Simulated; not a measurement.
# TaF3, r2SCAN: a self-consistent calculation at fixed positions

Program: an electronic-structure code (development build), plane waves with its own PAW datasets. The cell is a known structure type with other elements put in, at an estimated volume. It was generated, and needn't be a real material.

## Input

Lengths are in Å, energies in eV and positions fractional. Keys for the starting density, mixing and convergence are left out.

```yaml
crystal:
  lattice:
    - [0.0, 3.582132, 0.0]
    - [3.582132, 0.0, 0.0]
    - [1.791066, 1.791066, -3.982105]
  atoms:
    - { symbol: Ta, position: [0.5, 0.5, 0.0] }
    - { symbol: F, position: [0.0, 0.0, 0.0] }
    - { symbol: F, position: [0.75, 0.25, 0.5] }
    - { symbol: F, position: [0.25, 0.75, 0.5] }
kpoints:
  mp_grid: { grid: [6, 6, 5], shift: [0.0, 0.0, 0.0] }
magnetization:
  spin_polarized: false
scf:
  occupations: { method: gaussian, width: 0.1189 }
  lower_state_search: "off"
hamiltonian:
  pseudopotentials: { kind: paw }
  xc: r2scan
basis:
  ecutwfc: 500
```

## Result

- Free energy: -12371.0653 eV per cell, -3092.7663 eV per atom (its zero depends on the PAW datasets)
- Energy extrapolated to zero smearing: -12371.0565 eV per cell
- Valence electrons: 34
- k-points at the start of the run: 55
- Spin: not polarised

Electrons near each atom are the smooth valence density's integral over a sphere (radii in Å: Ta 1.40, F 0.96). The spheres may overlap, only waves up to 11 Å⁻¹ are summed, and the values aren't ionic charges.

| Atom | Electrons |
|---|---|
| Ta 1 | 10.29 |
| F 2 | 6.68 |
| F 3 | 6.65 |
| F 4 | 6.65 |

Long-wave Fourier components of the smooth valence density, as the integral over the cell of the density times exp(-iG·r), in electrons:

| h k l | d, Å | Re | Im |
|---|---|---|---|
| 0 0 1 | 3.982 | 2.06 | 0.00 |
| 0 1 0 | 3.267 | -1.19 | 0.00 |
| 0 1 1 | 3.267 | -1.19 | 0.00 |
| 1 0 0 | 3.267 | -1.19 | 0.00 |
| 1 0 1 | 3.267 | -1.19 | 0.00 |
| 1 1 1 | 2.533 | 0.13 | 0.00 |
| 1 -1 0 | 2.533 | 0.13 | 0.00 |
| 1 1 0 | 2.137 | 16.7 | 0.00 |
| 1 1 2 | 2.137 | 16.7 | 0.00 |
| 1 -1 1 | 2.137 | 16.7 | 0.00 |
| 1 -1 -1 | 2.137 | 16.7 | 0.00 |
| 0 1 2 | 2.133 | 0.10 | 0.00 |
| 0 1 -1 | 2.133 | 0.10 | 0.00 |
| 1 0 2 | 2.133 | 0.10 | 0.00 |

This state isn't known to be the ground state.
